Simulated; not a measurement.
# Hg2As2H8Li2, LDA: a self-consistent calculation at fixed positions

Program: an electronic-structure code (development build), plane waves with its own PAW datasets. The cell is a known structure type with other elements put in, then strained and with its atoms displaced. It was generated, and needn't be a real material.

## Input

Lengths are in Å, energies in eV and positions fractional. Keys for the starting density, mixing and convergence are left out.

```yaml
crystal:
  lattice:
    - [4.424863, -0.006474, -0.011397]
    - [-0.006474, 4.58692, 0.014866]
    - [-0.019971, 0.02605, 7.982471]
  atoms:
    - { symbol: Hg, position: [0.483507, 0.000315, 0.151241] }
    - { symbol: Hg, position: [0.000147, 0.502882, 0.841709] }
    - { symbol: As, position: [0.978891, 0.507074, 0.252611] }
    - { symbol: As, position: [0.499246, 0.018007, 0.740333] }
    - { symbol: H, position: [0.191239, 0.319415, 0.135352] }
    - { symbol: H, position: [0.31766, 0.810947, 0.862327] }
    - { symbol: H, position: [0.838194, 0.680844, 0.140869] }
    - { symbol: H, position: [0.694982, 0.176699, 0.853661] }
    - { symbol: H, position: [0.204915, 0.679559, 0.37128] }
    - { symbol: H, position: [0.695942, 0.799112, 0.639407] }
    - { symbol: H, position: [0.815813, 0.291376, 0.365476] }
    - { symbol: H, position: [0.310238, 0.186292, 0.632175] }
    - { symbol: Li, position: [0.488502, 0.49857, 0.497707] }
    - { symbol: Li, position: [0.002932, 0.003202, 0.49962] }
kpoints:
  mp_grid: { grid: [4, 4, 3], shift: [0.5, 0.5, 0.0] }
magnetization:
  spin_polarized: false
scf:
  occupations: { method: fermi_dirac, width: 0.143 }
  lower_state_search: "off"
hamiltonian:
  pseudopotentials: { kind: paw }
  xc: lda
basis:
  ecutwfc: 420
```

## Result

- Free energy: -37113.0034 eV per cell, -2650.9288 eV per atom (its zero depends on the PAW datasets)
- Energy extrapolated to zero smearing: -37112.8980 eV per cell
- Valence electrons: 84
- k-points at the start of the run: 24
- Spin: not polarised

Electrons near each atom are the smooth valence density's integral over a sphere (radii in Å: Hg 1.40, As 1.40, H 0.66, Li 1.40). The spheres may overlap, only waves up to 11 Å⁻¹ are summed, and the values aren't ionic charges.

| Atom | Electrons |
|---|---|
| Hg 1 | 18.63 |
| Hg 2 | 18.65 |
| As 3 | 14.82 |
| As 4 | 14.84 |
| H 5 | 0.65 |
| H 6 | 0.65 |
| H 7 | 0.81 |
| H 8 | 0.73 |
| H 9 | 0.67 |
| H 10 | 0.67 |
| H 11 | 0.70 |
| H 12 | 0.76 |
| Li 13 | 2.75 |
| Li 14 | 2.74 |

Long-wave Fourier components of the smooth valence density, as its integral over the cell times exp(-iG·r), in electrons:

| h k l | d, Å | Re | Im |
|---|---|---|---|
| 0 0 1 | 7.982 | 14.4 | 0.45 |
| 0 1 0 | 4.587 | -0.08 | -0.62 |
| 1 0 0 | 4.425 | 0.08 | -0.36 |
| 0 0 2 | 3.991 | -30.8 | -1.46 |
| 0 1 1 | 3.988 | 1.54 | 0.20 |
| 0 1 -1 | 3.966 | -1.49 | 0.37 |
| 1 0 -1 | 3.878 | -0.14 | -0.83 |
| 1 0 1 | 3.862 | 0.30 | -0.76 |
| 1 -1 0 | 3.189 | -44.0 | -4.35 |
| 1 1 0 | 3.180 | -43.9 | -0.69 |
| 0 1 2 | 3.021 | 0.69 | -24.2 |
| 0 1 -2 | 3.001 | 1.51 | 25.2 |
| 1 0 -2 | 2.971 | 0.27 | -25.5 |
| 1 -1 -1 | 2.970 | -15.3 | -0.56 |

This state isn't known to be the ground state.
